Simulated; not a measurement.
# B3N6Sr5, PBE: a self-consistent calculation at fixed positions

Program: an electronic-structure code (development build), plane waves with its own PAW datasets. The cell is a known structure type with other elements put in, then strained and with its atoms displaced. It was generated, and needn't be a real material.

## Input

Lengths are in Å, energies in eV and positions fractional. Keys for the starting density, mixing and convergence are left out.

```yaml
crystal:
  lattice:
    - [-3.985545, 3.959432, 4.001353]
    - [3.841988, -3.978702, 3.877066]
    - [4.066531, 4.059688, -4.020623]
  atoms:
    - { symbol: B, position: [0.984733, 0.488658, 0.506933] }
    - { symbol: B, position: [0.491314, 0.995196, 0.506342] }
    - { symbol: B, position: [0.495998, 0.494646, 0.989592] }
    - { symbol: "N", position: [0.999271, 0.338794, 0.335117] }
    - { symbol: "N", position: [0.334758, 0.998387, 0.336322] }
    - { symbol: "N", position: [0.005751, 0.675878, 0.675858] }
    - { symbol: "N", position: [0.683936, 0.00113, 0.68263] }
    - { symbol: "N", position: [0.316311, 0.304593, 0.003194] }
    - { symbol: "N", position: [0.673511, 0.67781, 0.000706] }
    - { symbol: Sr, position: [0.003113, 0.001328, 0.999041] }
    - { symbol: Sr, position: [0.497012, 0.491188, 0.491429] }
    - { symbol: Sr, position: [0.496368, 0.993841, 0.005352] }
    - { symbol: Sr, position: [0.00435, 0.009064, 0.512481] }
    - { symbol: Sr, position: [0.999914, 0.496388, 0.003168] }
kpoints:
  mp_grid: { grid: [3, 4, 3], shift: [0.5, 0.5, 0.0] }
magnetization:
  spin_polarized: false
scf:
  occupations: { method: fermi_dirac }
  lower_state_search: "off"
hamiltonian:
  pseudopotentials: { kind: paw }
  xc: pbe
basis:
  ecutwfc: 420
```

## Result

- Free energy: -20505.9611 eV per cell, -1464.7115 eV per atom (its zero depends on the PAW datasets)
- Energy extrapolated to zero smearing: -20505.9024 eV per cell
- Valence electrons: 89
- k-points at the start of the run: 18
- Spin: not polarised

Electrons near each atom are the smooth valence density's integral over a sphere (radii in Å: B 1.15, N 1.02, Sr 1.40). The spheres may overlap, only waves up to 11 Å⁻¹ are summed, and the values aren't ionic charges.

| Atom | Electrons |
|---|---|
| B 1 | 4.42 |
| B 2 | 4.06 |
| B 3 | 3.73 |
| N 4 | 5.03 |
| N 5 | 5.06 |
| N 6 | 5.07 |
| N 7 | 4.92 |
| N 8 | 4.89 |
| N 9 | 4.99 |
| Sr 10 | 8.23 |
| Sr 11 | 8.01 |
| Sr 12 | 8.02 |
| Sr 13 | 8.01 |
| Sr 14 | 8.02 |

Long-wave Fourier components of the smooth valence density, as its integral over the cell times exp(-iG·r), in electrons:

| h k l | d, Å | Re | Im |
|---|---|---|---|
| 0 0 1 | 5.686 | 5.96 | 0.51 |
| 1 0 -1 | 5.682 | 6.13 | -1.41 |
| 0 1 -1 | 5.630 | 6.82 | -0.50 |
| 1 0 0 | 5.606 | 6.45 | -0.66 |
| 1 -1 0 | 5.572 | 5.60 | -0.05 |
| 0 1 0 | 5.480 | 6.48 | -0.96 |
| 1 -1 1 | 4.009 | -0.82 | 1.02 |
| 1 -1 -1 | 3.952 | -0.29 | -0.60 |
| 1 1 -1 | 3.937 | -1.57 | -1.32 |
| 0 1 -2 | 3.303 | -6.94 | 0.13 |
| 1 0 -2 | 3.297 | -7.02 | 0.34 |
| 1 1 -2 | 3.282 | -8.65 | -2.51 |
| 1 0 1 | 3.253 | -7.38 | 1.27 |
| 2 0 -1 | 3.250 | -8.28 | -0.50 |

This state isn't known to be the ground state.
